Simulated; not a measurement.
# Bi4Cl8Cu4S4, PBEsol +U: a self-consistent calculation at fixed positions

Program: an electronic-structure code (development build), plane waves with its own PAW datasets. The cell is disordered. It was generated, and needn't be a real material.

## Input

Lengths are in Å, energies in eV and positions fractional. Keys for the starting density, mixing and convergence are left out.

```yaml
crystal:
  lattice:
    - [7.10826, -0.51688, -0.6944]
    - [1.128783, 7.73609, 1.185846]
    - [0.093098, 0.509897, 8.337521]
  atoms:
    - { symbol: Bi, position: [0.147618, 0.017464, 0.007904] }
    - { symbol: Bi, position: [0.631264, 0.645132, 0.851754] }
    - { symbol: Bi, position: [0.705205, 0.406492, 0.367986] }
    - { symbol: Bi, position: [0.270137, 0.594502, 0.373563] }
    - { symbol: Cl, position: [0.852448, 0.325106, 0.7911] }
    - { symbol: Cl, position: [0.412897, 0.987174, 0.618153] }
    - { symbol: Cl, position: [0.964509, 0.156303, 0.260834] }
    - { symbol: Cl, position: [0.281355, 0.657904, 0.00816] }
    - { symbol: Cl, position: [0.613652, 0.719813, 0.493963] }
    - { symbol: Cl, position: [0.666002, 0.028725, 0.350382] }
    - { symbol: Cl, position: [0.954172, 0.580851, 0.574183] }
    - { symbol: Cl, position: [0.662743, 0.232601, 0.047363] }
    - { symbol: Cu, position: [0.458742, 0.329573, 0.729187] }
    - { symbol: Cu, position: [0.334638, 0.237638, 0.273763] }
    - { symbol: Cu, position: [0.095667, 0.244544, 0.561916] }
    - { symbol: Cu, position: [0.89467, 0.713987, 0.147342] }
    - { symbol: S, position: [0.513565, 0.826353, 0.168417] }
    - { symbol: S, position: [0.038796, 0.902975, 0.527659] }
    - { symbol: S, position: [0.768143, 0.062973, 0.655816] }
    - { symbol: S, position: [0.04227, 0.419503, 0.034828] }
kpoints:
  mp_grid: { grid: [3, 3, 3], shift: [0.5, 0.5, 0.0] }
magnetization:
  spin_polarized: false
scf:
  occupations: { method: fermi_dirac }
  lower_state_search: "off"
hamiltonian:
  pseudopotentials: { kind: paw }
  xc: pbesol
  hubbard:
    projectors: all-electron-ortho-atomic
    sites: [{ species: Cu, l: d, u_eff: 1.3 }]
basis:
  ecutwfc: 420
```

## Result

- Free energy: -87338.0148 eV per cell, -4366.9007 eV per atom (its zero depends on the PAW datasets)
- Energy extrapolated to zero smearing: -87337.8127 eV per cell
- Valence electrons: 216
- k-points at the start of the run: 14
- Spin: not polarised

Electrons near each atom are the smooth valence density's integral over a sphere (radii in Å: Bi 1.40, Cl 1.28, Cu 1.40, S 1.32). The spheres may overlap, only waves up to 11 Å⁻¹ are summed, and the values aren't ionic charges.

| Atom | Electrons |
|---|---|
| Bi 1 | 12.56 |
| Bi 2 | 12.52 |
| Bi 3 | 12.60 |
| Bi 4 | 12.60 |
| Cl 5 | 6.15 |
| Cl 6 | 6.07 |
| Cl 7 | 6.15 |
| Cl 8 | 6.13 |
| Cl 9 | 6.21 |
| Cl 10 | 6.17 |
| Cl 11 | 6.16 |
| Cl 12 | 6.13 |
| Cu 13 | 17.97 |
| Cu 14 | 18.01 |
| Cu 15 | 18.04 |
| Cu 16 | 18.06 |
| S 17 | 5.03 |
| S 18 | 4.93 |
| S 19 | 4.93 |
| S 20 | 4.97 |

Eigenvalues of the Hubbard occupation matrices (for one spin):

- Cu 13 3d: 0.97 0.98 0.99 0.99 1.00
- Cu 14 3d: 0.97 0.97 0.99 0.99 0.99
- Cu 15 3d: 0.97 0.98 0.99 0.99 0.99
- Cu 16 3d: 0.96 0.97 0.99 0.99 0.99

Long-wave Fourier components of the smooth valence density, as its integral over the cell times exp(-iG·r), in electrons:

| h k l | d, Å | Re | Im |
|---|---|---|---|
| 0 0 1 | 8.121 | -15.3 | -18.0 |
| 0 1 0 | 7.706 | -17.0 | -25.4 |
| 1 0 0 | 7.110 | -0.23 | -4.14 |
| 0 1 1 | 6.317 | 16.1 | 20.3 |
| 1 0 -1 | 5.650 | 8.57 | 18.5 |
| 1 1 0 | 5.440 | -12.2 | -4.11 |
| 1 0 1 | 5.092 | -2.85 | -5.38 |
| 0 1 -1 | 5.067 | -6.46 | 27.0 |
| 1 -1 0 | 5.035 | 30.2 | -15.3 |
| 1 -1 -1 | 4.765 | 5.58 | -23.9 |
| 1 1 1 | 4.681 | 20.9 | 11.5 |
| 1 1 -1 | 4.374 | -8.07 | -11.0 |
| 0 0 2 | 4.060 | -8.00 | -11.0 |
| 0 1 2 | 3.965 | 12.5 | 3.13 |

This state isn't known to be the ground state.
